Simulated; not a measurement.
# Ir4Hf4, PBEsol: a self-consistent calculation at fixed positions

Program: an electronic-structure code (development build), plane waves with its own PAW datasets. The cell is a known structure type with other elements put in, at an estimated volume. It was generated, and needn't be a real material.

## Input

Lengths are in Å, energies in eV and positions fractional. Keys for the starting density, mixing and convergence are left out.

```yaml
crystal:
  lattice:
    - [6.71910424, 0.0, 0.0]
    - [0.0, 3.6789752, 0.0]
    - [0.0, 0.0, 5.0941908]
  atoms:
    - { symbol: Ir, position: [0.04, 0.25, 0.63] }
    - { symbol: Ir, position: [0.46, 0.75, 0.13] }
    - { symbol: Ir, position: [0.54, 0.25, 0.87] }
    - { symbol: Ir, position: [0.96, 0.75, 0.37] }
    - { symbol: Hf, position: [0.178, 0.25, 0.124] }
    - { symbol: Hf, position: [0.322, 0.75, 0.624] }
    - { symbol: Hf, position: [0.678, 0.25, 0.376] }
    - { symbol: Hf, position: [0.822, 0.75, 0.876] }
kpoints:
  mp_grid: { grid: [3, 5, 4], shift: [0.5, 0.0, 0.0] }
magnetization:
  spin_polarized: false
scf:
  occupations: { method: fermi_dirac }
  lower_state_search: "off"
hamiltonian:
  pseudopotentials: { kind: paw }
  xc: pbesol
basis:
  ecutwfc: 420
```

## Result

- Free energy: -109590.4516 eV per cell, -13698.8065 eV per atom (its zero depends on the PAW datasets)
- Energy extrapolated to zero smearing: -109590.3570 eV per cell
- Valence electrons: 172
- k-points at the start of the run: 18
- Spin: not polarised

Electrons near each atom are the smooth valence density's integral over a sphere (radii in Å: Ir 1.40, Hf 1.40). The spheres may overlap, only waves up to 11 Å⁻¹ are summed, and the values aren't ionic charges.

| Atom | Electrons |
|---|---|
| Ir 1 | 16.91 |
| Ir 2 | 16.91 |
| Ir 3 | 16.91 |
| Ir 4 | 16.91 |
| Hf 5 | 24.45 |
| Hf 6 | 24.45 |
| Hf 7 | 24.45 |
| Hf 8 | 24.45 |

Long-wave Fourier components of the smooth valence density, as its integral over the cell times exp(-iG·r), in electrons:

| h k l | d, Å | Re | Im |
|---|---|---|---|
| 1 0 1 | 4.059 | -7.74 | 0.00 |
| 1 0 -1 | 4.059 | -7.74 | 0.00 |
| 2 0 0 | 3.360 | -7.47 | 0.00 |
| 0 1 1 | 2.982 | -19.7 | 0.00 |
| 0 1 -1 | 2.982 | 19.7 | 0.00 |
| 2 0 1 | 2.805 | -23.6 | 0.00 |
| 2 0 -1 | 2.805 | 23.6 | 0.00 |
| 1 1 1 | 2.726 | -35.6 | 0.00 |
| 1 1 -1 | 2.726 | -35.6 | 0.00 |
| 1 -1 1 | 2.726 | 35.6 | 0.00 |
| 1 -1 -1 | 2.726 | 35.6 | 0.00 |
| 0 0 2 | 2.547 | -1.50 | 0.00 |
| 2 1 0 | 2.481 | -62.9 | 0.00 |
| 2 -1 0 | 2.481 | 62.9 | 0.00 |

This state isn't known to be the ground state.
